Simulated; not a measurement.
# Rh4As4Se4, a composed functional: a self-consistent calculation at fixed positions

Program: an electronic-structure code (development build), plane waves with its own PAW datasets. The cell is a known structure type with other elements put in, at an estimated volume. It was generated, and needn't be a real material.

## Input

Lengths are in Å, energies in eV and positions fractional. Keys for the starting density, mixing and convergence are left out.

```yaml
crystal:
  lattice:
    - [5.784876, 0.0, 0.0]
    - [0.0, 5.784876, 0.0]
    - [0.0, 0.0, 5.784876]
  atoms:
    - { symbol: Rh, position: [0.99, 0.006, 0.011] }
    - { symbol: Rh, position: [0.01, 0.994, 0.511] }
    - { symbol: Rh, position: [0.51, 0.006, 0.511] }
    - { symbol: Rh, position: [0.49, 0.994, 0.011] }
    - { symbol: As, position: [0.38, 0.381, 0.383] }
    - { symbol: As, position: [0.62, 0.619, 0.883] }
    - { symbol: As, position: [0.12, 0.381, 0.883] }
    - { symbol: As, position: [0.88, 0.619, 0.383] }
    - { symbol: Se, position: [0.62, 0.38, 0.618] }
    - { symbol: Se, position: [0.38, 0.62, 0.118] }
    - { symbol: Se, position: [0.88, 0.38, 0.118] }
    - { symbol: Se, position: [0.12, 0.62, 0.618] }
kpoints:
  mp_grid: { grid: [3, 3, 3], shift: [0.5, 0.5, 0.5] }
magnetization:
  spin_polarized: false
scf:
  occupations: { method: cold, width: 0.0498 }
  lower_state_search: "off"
hamiltonian:
  pseudopotentials: { kind: paw }
  xc: { exchange: rpbe, correlation: pbe }
basis:
  ecutwfc: 420
```

## Result

- Free energy: -66964.8585 eV per cell, -5580.4049 eV per atom (its zero depends on the PAW datasets)
- Energy extrapolated to zero smearing: -66964.8604 eV per cell
- Valence electrons: 192
- k-points at the start of the run: 8
- Spin: not polarised

Electrons near each atom are the smooth valence density's integral over a sphere (radii in Å: Rh 1.40, As 1.40, Se 1.40). The spheres may overlap, only waves up to 11 Å⁻¹ are summed, and the values aren't ionic charges.

| Atom | Electrons |
|---|---|
| Rh 1 | 16.27 |
| Rh 2 | 16.27 |
| Rh 3 | 16.27 |
| Rh 4 | 16.27 |
| As 5 | 15.38 |
| As 6 | 15.38 |
| As 7 | 15.38 |
| As 8 | 15.38 |
| Se 9 | 16.33 |
| Se 10 | 16.33 |
| Se 11 | 16.33 |
| Se 12 | 16.33 |

Long-wave Fourier components of the smooth valence density, as the integral over the cell of the density times exp(-iG·r), in electrons:

| h k l | d, Å | Re | Im |
|---|---|---|---|
| 0 1 0 | 5.785 | -20.2 | 0.00 |
| 1 1 0 | 4.090 | 1.86 | 0.00 |
| 1 -1 0 | 4.090 | -1.86 | 0.00 |
| 1 1 1 | 3.340 | -1.45 | -34.7 |
| 1 1 -1 | 3.340 | 1.45 | -34.7 |
| 1 -1 1 | 3.340 | 1.45 | 34.7 |
| 1 -1 -1 | 3.340 | -1.45 | 34.7 |
| 0 0 2 | 2.892 | 48.8 | -8.89 |
| 0 2 0 | 2.892 | 47.2 | 0.00 |
| 2 0 0 | 2.892 | 46.2 | 0.00 |
| 0 1 2 | 2.587 | 31.6 | -3.04 |
| 0 1 -2 | 2.587 | 31.6 | 3.04 |
| 1 2 0 | 2.587 | -1.85 | 0.00 |
| 1 -2 0 | 2.587 | 1.85 | 0.00 |

This state isn't known to be the ground state.
